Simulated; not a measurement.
# Ba2Pd2Mo2H6, PBE: a self-consistent calculation at fixed positions

Program: an electronic-structure code (development build), plane waves with its own PAW datasets. The cell is a known structure type with other elements put in, then strained and with its atoms displaced. It was generated, and needn't be a real material.

## Input

Lengths are in Å, energies in eV and positions fractional. Keys for the starting density, mixing and convergence are left out.

```yaml
crystal:
  lattice:
    - [2.87754, 5.048561, -0.021919]
    - [-2.88558, 5.053203, -0.083623]
    - [0.061836, -0.061066, 5.754769]
  atoms:
    - { symbol: Ba, position: [0.67166, 0.673071, 0.254148] }
    - { symbol: Ba, position: [0.339455, 0.331852, 0.757406] }
    - { symbol: Pd, position: [0.333611, 0.341201, 0.251154] }
    - { symbol: Pd, position: [0.673723, 0.657013, 0.738758] }
    - { symbol: Mo, position: [0.997358, 0.005428, 0.009483] }
    - { symbol: Mo, position: [0.001271, 0.005809, 0.498073] }
    - { symbol: H, position: [0.146987, 0.169109, 0.251567] }
    - { symbol: H, position: [0.839209, 0.307527, 0.734958] }
    - { symbol: H, position: [0.68657, 0.158375, 0.256222] }
    - { symbol: H, position: [0.843903, 0.844338, 0.756134] }
    - { symbol: H, position: [0.159949, 0.682629, 0.254844] }
    - { symbol: H, position: [0.317935, 0.849531, 0.746053] }
kpoints:
  mp_grid: { grid: [4, 4, 3], shift: [0.0, 0.0, 0.0] }
magnetization:
  spin_polarized: false
scf:
  occupations: { method: fermi_dirac }
  lower_state_search: "off"
hamiltonian:
  pseudopotentials: { kind: paw }
  xc: pbe
basis:
  ecutwfc: 420
```

## Result

- Free energy: -35851.4754 eV per cell, -2987.6229 eV per atom (its zero depends on the PAW datasets)
- Energy extrapolated to zero smearing: -35851.3187 eV per cell
- Valence electrons: 90
- k-points at the start of the run: 26
- Spin: not polarised

Electrons near each atom are the smooth valence density's integral over a sphere (radii in Å: Ba 1.40, Pd 1.40, Mo 1.40, H 0.66). The spheres may overlap, only waves up to 11 Å⁻¹ are summed, and the values aren't ionic charges.

| Atom | Electrons |
|---|---|
| Ba 1 | 7.47 |
| Ba 2 | 7.47 |
| Pd 3 | 17.48 |
| Pd 4 | 17.46 |
| Mo 5 | 12.42 |
| Mo 6 | 12.44 |
| H 7 | 0.66 |
| H 8 | 0.68 |
| H 9 | 0.67 |
| H 10 | 0.65 |
| H 11 | 0.68 |
| H 12 | 0.65 |

Long-wave Fourier components of the smooth valence density, as its integral over the cell times exp(-iG·r), in electrons:

| h k l | d, Å | Re | Im |
|---|---|---|---|
| 0 0 1 | 5.753 | -1.26 | -0.90 |
| 1 1 0 | 5.050 | 2.32 | -0.09 |
| 0 1 0 | 5.008 | 0.46 | -0.87 |
| 1 0 0 | 5.002 | 2.18 | 0.71 |
| 1 1 -1 | 3.835 | -16.4 | 2.08 |
| 0 1 -1 | 3.833 | 15.9 | -0.12 |
| 1 0 1 | 3.790 | -16.1 | -1.36 |
| 1 0 -1 | 3.760 | 16.8 | -0.38 |
| 1 1 1 | 3.756 | 17.0 | 0.72 |
| 0 1 1 | 3.724 | -14.7 | -1.69 |
| 1 2 0 | 2.909 | 42.7 | -1.78 |
| 2 1 0 | 2.905 | 42.7 | -1.76 |
| 1 -1 0 | 2.881 | 42.3 | -0.05 |
| 0 0 2 | 2.876 | -17.9 | -1.70 |

This state isn't known to be the ground state.
